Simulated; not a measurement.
# CeRbTe2, r2SCAN: a self-consistent calculation at fixed positions

Program: an electronic-structure code (development build), plane waves with its own PAW datasets. The cell is strained, with displaced atoms. It was generated, and needn't be a real material.

## Input

Lengths are in Å, energies in eV and positions fractional. Keys for the starting density, mixing and convergence are left out.

```yaml
crystal:
  lattice:
    - [4.605458, 0.002475, -0.000191]
    - [-2.300586, 3.939067, -0.00175]
    - [-2.302362, 1.308328, 8.247729]
  atoms:
    - { symbol: Ce, position: [0.903272, 0.948937, 0.976763] }
    - { symbol: Rb, position: [0.535764, 0.486875, 0.474311] }
    - { symbol: Te, position: [0.227753, 0.664874, 0.804811] }
    - { symbol: Te, position: [0.758495, 0.261938, 0.25426] }
kpoints:
  mp_grid: { grid: [5, 5, 3], shift: [0.5, 0.5, 0.5] }
magnetization:
  spin_polarized: false
scf:
  occupations: { method: fermi_dirac, width: 0.112 }
  lower_state_search: standard
hamiltonian:
  pseudopotentials: { kind: paw }
  xc: r2scan
basis:
  ecutwfc: 500
```

## Result

- Free energy: -23862.3657 eV per cell, -5965.5914 eV per atom (its zero depends on the PAW datasets)
- Energy extrapolated to zero smearing: -23862.2007 eV per cell
- Valence electrons: 53
- k-points at the start of the run: 38
- Spin: not polarised

Electrons near each atom are the smooth valence density's integral over a sphere (radii in Å: Ce 1.40, Rb 1.40, Te 1.40). The spheres may overlap, only waves up to 11 Å⁻¹ are summed, and the values aren't ionic charges.

| Atom | Electrons |
|---|---|
| Ce 1 | 9.28 |
| Rb 2 | 7.54 |
| Te 3 | 14.34 |
| Te 4 | 14.22 |

Long-wave Fourier components of the smooth valence density, as its integral over the cell times exp(-iG·r), in electrons:

| h k l | d, Å | Re | Im |
|---|---|---|---|
| 0 0 1 | 8.248 | 6.98 | -0.75 |
| 0 0 2 | 4.124 | -9.11 | 12.0 |
| 1 0 0 | 3.927 | 2.15 | 5.07 |
| 1 -1 -1 | 3.924 | 2.66 | 3.40 |
| 0 1 0 | 3.892 | -6.11 | -0.02 |
| 1 0 -1 | 3.788 | -10.7 | -4.15 |
| 1 -1 0 | 3.784 | -10.6 | 4.28 |
| 0 1 1 | 3.753 | -11.5 | 3.09 |
| 1 0 1 | 3.345 | 29.0 | 0.40 |
| 1 -1 -2 | 3.343 | 29.4 | 1.00 |
| 0 1 -1 | 3.325 | 26.7 | 8.01 |
| 1 0 -2 | 3.101 | -6.33 | 0.63 |
| 1 -1 1 | 3.099 | -6.47 | 5.24 |
| 0 1 2 | 3.081 | -0.37 | 1.12 |

This state isn't known to be the ground state.
